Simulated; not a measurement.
# O2ZrCr, PBE: a self-consistent calculation at fixed positions

Program: an electronic-structure code (development build), plane waves with its own PAW datasets. The cell is a known structure type with other elements put in, at an estimated volume. It was generated, and needn't be a real material.

## Input

Lengths are in Å, energies in eV and positions fractional. Keys for the starting density, mixing and convergence are left out.

```yaml
crystal:
  lattice:
    - [3.02362184, 0.0, 0.0]
    - [-1.51181092, 2.61853331, 0.0]
    - [0.0, -1.74568588, 5.01369849]
  atoms:
    - { symbol: O, position: [0.2416, 0.4832, 0.7248] }
    - { symbol: O, position: [0.7584, 0.5168, 0.2752] }
    - { symbol: Zr, position: [0.0, 0.0, 0.0] }
    - { symbol: Cr, position: [0.5, 0.0, 0.5], spin: 3, spin_axis: [1.0, 0.0, 0.0] }
kpoints:
  mp_grid: { grid: [7, 7, 4], shift: [0.0, 0.0, 0.5] }
magnetization:
  noncollinear: true
  spin_orbit: false
  spin_spiral: { q: [0.0, 0.0, 0.0] }
scf:
  occupations: { method: fermi_dirac }
hamiltonian:
  pseudopotentials: { kind: paw }
  xc: pbe
basis:
  ecutwfc: 420
```

## Result

- Free energy: -8697.7381 eV per cell, -2174.4345 eV per atom (its zero depends on the PAW datasets)
- Energy extrapolated to zero smearing: -8697.6869 eV per cell
- Valence electrons: 38
- k-points at the start of the run: 196 (the crystal's symmetry wasn't imposed)
- Spin: spinor wavefunctions

Electrons near each atom are the smooth valence density's integral over a sphere (radii in Å: O 0.95, Zr 1.40, Cr 1.40). The spheres may overlap, only waves up to 11 Å⁻¹ are summed, and the values aren't ionic charges. The spin moments are the program's own, under a smooth weight round each atom that overlaps its neighbours', so an atom can show some of a neighbour's spin and they needn't add up to the total. Each is in the spiral's frame at its atom.

| Atom | Electrons | Spin moment (x, y, z), μB |
|---|---|---|
| O 1 | 5.81 | 0.25, 0.00, 0.00 |
| O 2 | 5.81 | 0.25, 0.00, 0.00 |
| Zr 3 | 10.61 | -0.03, 0.00, 0.00 |
| Cr 4 | 13.90 | 2.24, 0.00, 0.00 |

Long-wave Fourier components of the smooth valence density, as its integral over the cell times exp(-iG·r), in electrons:

| h k l | d, Å | Re | Im |
|---|---|---|---|
| 0 0 1 | 5.014 | -4.49 | 0.00 |
| 1 0 0 | 2.580 | -3.16 | 0.00 |
| 1 -1 0 | 2.580 | -3.16 | 0.00 |
| 0 1 -1 | 2.580 | -3.16 | 0.00 |
| 0 0 2 | 2.507 | 5.69 | 0.00 |
| 0 1 0 | 2.473 | 5.19 | 0.00 |
| 1 0 -1 | 2.473 | 5.19 | 0.00 |
| 1 -1 1 | 2.473 | 5.19 | 0.00 |
| 1 0 1 | 2.149 | 17.3 | 0.00 |
| 1 -1 -1 | 2.149 | 17.3 | 0.00 |
| 0 1 -2 | 2.149 | 17.3 | 0.00 |
| 0 1 1 | 1.975 | -1.94 | 0.00 |
| 1 0 -2 | 1.975 | -1.94 | 0.00 |
| 1 -1 2 | 1.975 | -1.94 | 0.00 |

This state isn't known to be the ground state.
